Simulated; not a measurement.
# Ni2B6Yb2, PBE: a self-consistent calculation at fixed positions

Program: an electronic-structure code (development build), plane waves with its own PAW datasets. The cell is a crystal's, with a point defect. It was generated, and needn't be a real material.

## Input

Lengths are in Å, energies in eV and positions fractional. Keys for the starting density, mixing and convergence are left out.

```yaml
crystal:
  lattice:
    - [3.854428, 4.093436, 0.151171]
    - [3.930766, -4.161106, -0.143083]
    - [-0.003651, -0.117749, -3.414882]
  atoms:
    - { symbol: Ni, position: [0.754448, 0.788886, 0.981796] }
    - { symbol: B, position: [0.376849, 0.068213, 0.48846] }
    - { symbol: B, position: [0.592001, 0.934325, 0.52098] }
    - { symbol: B, position: [0.087072, 0.374996, 0.533182] }
    - { symbol: B, position: [0.91884, 0.625891, 0.469248] }
    - { symbol: B, position: [0.371087, 0.382169, 0.505055] }
    - { symbol: B, position: [0.632831, 0.628509, 0.505712] }
    - { symbol: Yb, position: [0.271654, 0.723503, 0.014984] }
    - { symbol: Yb, position: [0.744959, 0.280478, 0.014894] }
    - { symbol: Ni, position: [0.998046, 0.004815, 0.502516] }
kpoints:
  mp_grid: { grid: [3, 3, 5], shift: [0.5, 0.5, 0.5] }
magnetization:
  spin_polarized: false
scf:
  occupations: { method: fermi_dirac, width: 0.1029 }
  lower_state_search: "off"
hamiltonian:
  pseudopotentials: { kind: paw }
  xc: pbe
basis:
  ecutwfc: 420
```

## Result

- Free energy: -40205.8999 eV per cell, -4020.5900 eV per atom (its zero depends on the PAW datasets)
- Energy extrapolated to zero smearing: -40205.7382 eV per cell
- Valence electrons: 102
- k-points at the start of the run: 23
- Spin: not polarised

Electrons near each atom are the smooth valence density's integral over a sphere (radii in Å: Ni 1.38, B 1.15, Yb 1.40). The spheres may overlap, only waves up to 11 Å⁻¹ are summed, and the values aren't ionic charges.

| Atom | Electrons |
|---|---|
| Ni 1 | 18.49 |
| B 2 | 3.21 |
| B 3 | 3.51 |
| B 4 | 3.12 |
| B 5 | 3.27 |
| B 6 | 3.10 |
| B 7 | 3.39 |
| Yb 8 | 22.24 |
| Yb 9 | 22.21 |
| Ni 10 | 17.98 |

Long-wave Fourier components of the smooth valence density, as its integral over the cell times exp(-iG·r), in electrons:

| h k l | d, Å | Re | Im |
|---|---|---|---|
| 0 1 0 | 5.710 | 10.5 | 15.7 |
| 1 0 0 | 5.608 | 10.5 | 16.4 |
| 1 -1 0 | 4.119 | -5.52 | 5.36 |
| 1 1 0 | 3.892 | 30.2 | 1.10 |
| 0 0 1 | 3.409 | 25.0 | -1.20 |
| 0 1 1 | 2.988 | -15.9 | 14.7 |
| 1 0 -1 | 2.979 | -12.7 | 13.3 |
| 0 1 -1 | 2.869 | -13.3 | 12.1 |
| 0 2 0 | 2.855 | -26.4 | 6.12 |
| 1 0 1 | 2.850 | -15.4 | 13.7 |
| 2 0 0 | 2.804 | -29.2 | 4.30 |
| 1 -1 -1 | 2.721 | -29.7 | -1.02 |
| 1 -2 0 | 2.604 | 27.9 | -10.7 |
| 2 -1 0 | 2.575 | 19.1 | 11.8 |

This state isn't known to be the ground state.
